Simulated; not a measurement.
# ClIZn2O8H2, r2SCAN: a self-consistent calculation at fixed positions

Program: an electronic-structure code (development build), plane waves with its own PAW datasets. The cell is a crystal's, with a point defect. It was generated, and needn't be a real material.

## Input

Lengths are in Å, energies in eV and positions fractional. Keys for the starting density, mixing and convergence are left out.

```yaml
crystal:
  lattice:
    - [4.654211, 0.009727, -0.001539]
    - [2.315417, -5.621104, 0.01404]
    - [0.004173, 0.016687, -6.349569]
  atoms:
    - { symbol: Cl, position: [0.780763, 0.36994, 0.639335] }
    - { symbol: I, position: [0.158932, 0.616273, 0.139818] }
    - { symbol: Zn, position: [0.490487, 0.99314, 0.896607] }
    - { symbol: Zn, position: [0.431193, 0.01025, 0.379546] }
    - { symbol: O, position: [0.699416, 0.119934, 0.633645] }
    - { symbol: O, position: [0.819478, 0.893869, 0.136643] }
    - { symbol: O, position: [0.046807, 0.315077, 0.410648] }
    - { symbol: O, position: [0.341219, 0.697646, 0.934194] }
    - { symbol: O, position: [0.560059, 0.322472, 0.422145] }
    - { symbol: O, position: [0.878059, 0.662113, 0.928073] }
    - { symbol: O, position: [0.208144, 0.182528, 0.139798] }
    - { symbol: O, position: [0.382805, 0.816085, 0.642082] }
    - { symbol: H, position: [0.045167, 0.318008, 0.138848] }
    - { symbol: H, position: [0.36591, 0.659831, 0.648377] }
kpoints:
  mp_grid: { grid: [4, 3, 3], shift: [0.5, 0.0, 0.5] }
magnetization:
  spin_polarized: false
scf:
  occupations: { method: gaussian, width: 0.2188 }
  lower_state_search: "off"
hamiltonian:
  pseudopotentials: { kind: paw }
  xc: r2scan
total_charge: -1
basis:
  ecutwfc: 500
```

## Result

- Free energy: -19810.8548 eV per cell, -1415.0611 eV per atom (its zero depends on the PAW datasets)
- Energy extrapolated to zero smearing: -19810.7889 eV per cell
- Valence electrons: 99
- k-points at the start of the run: 18
- Spin: not polarised

Electrons near each atom are the smooth valence density's integral over a sphere (radii in Å: Cl 1.28, I 1.40, Zn 1.40, O 0.95, H 0.66). The spheres may overlap, only waves up to 11 Å⁻¹ are summed, and the values aren't ionic charges.

| Atom | Electrons |
|---|---|
| Cl 1 | 6.80 |
| I 2 | 16.39 |
| Zn 3 | 11.35 |
| Zn 4 | 11.49 |
| O 5 | 5.67 |
| O 6 | 5.82 |
| O 7 | 5.61 |
| O 8 | 5.90 |
| O 9 | 5.63 |
| O 10 | 5.81 |
| O 11 | 6.00 |
| O 12 | 5.84 |
| H 13 | 1.34 |
| H 14 | 1.02 |

Long-wave Fourier components of the smooth valence density, as its integral over the cell times exp(-iG·r), in electrons:

| h k l | d, Å | Re | Im |
|---|---|---|---|
| 0 0 1 | 6.349 | 6.83 | -8.46 |
| 0 1 0 | 5.626 | 9.57 | 4.72 |
| 1 0 0 | 4.307 | -11.4 | -10.5 |
| 1 1 0 | 4.295 | -14.7 | 4.32 |
| 0 1 -1 | 4.222 | 0.59 | 18.8 |
| 0 1 1 | 4.200 | -6.95 | 26.3 |
| 1 0 1 | 3.569 | -4.11 | -19.1 |
| 1 0 -1 | 3.560 | 22.2 | 2.85 |
| 1 1 -1 | 3.559 | -18.3 | 4.07 |
| 1 1 1 | 3.555 | 2.40 | 19.7 |
| 0 0 2 | 3.175 | 7.38 | -0.94 |
| 1 -1 0 | 2.926 | -29.0 | 2.22 |
| 1 2 0 | 2.914 | -25.7 | -2.50 |
| 0 2 0 | 2.813 | 1.34 | -6.96 |

This state isn't known to be the ground state.
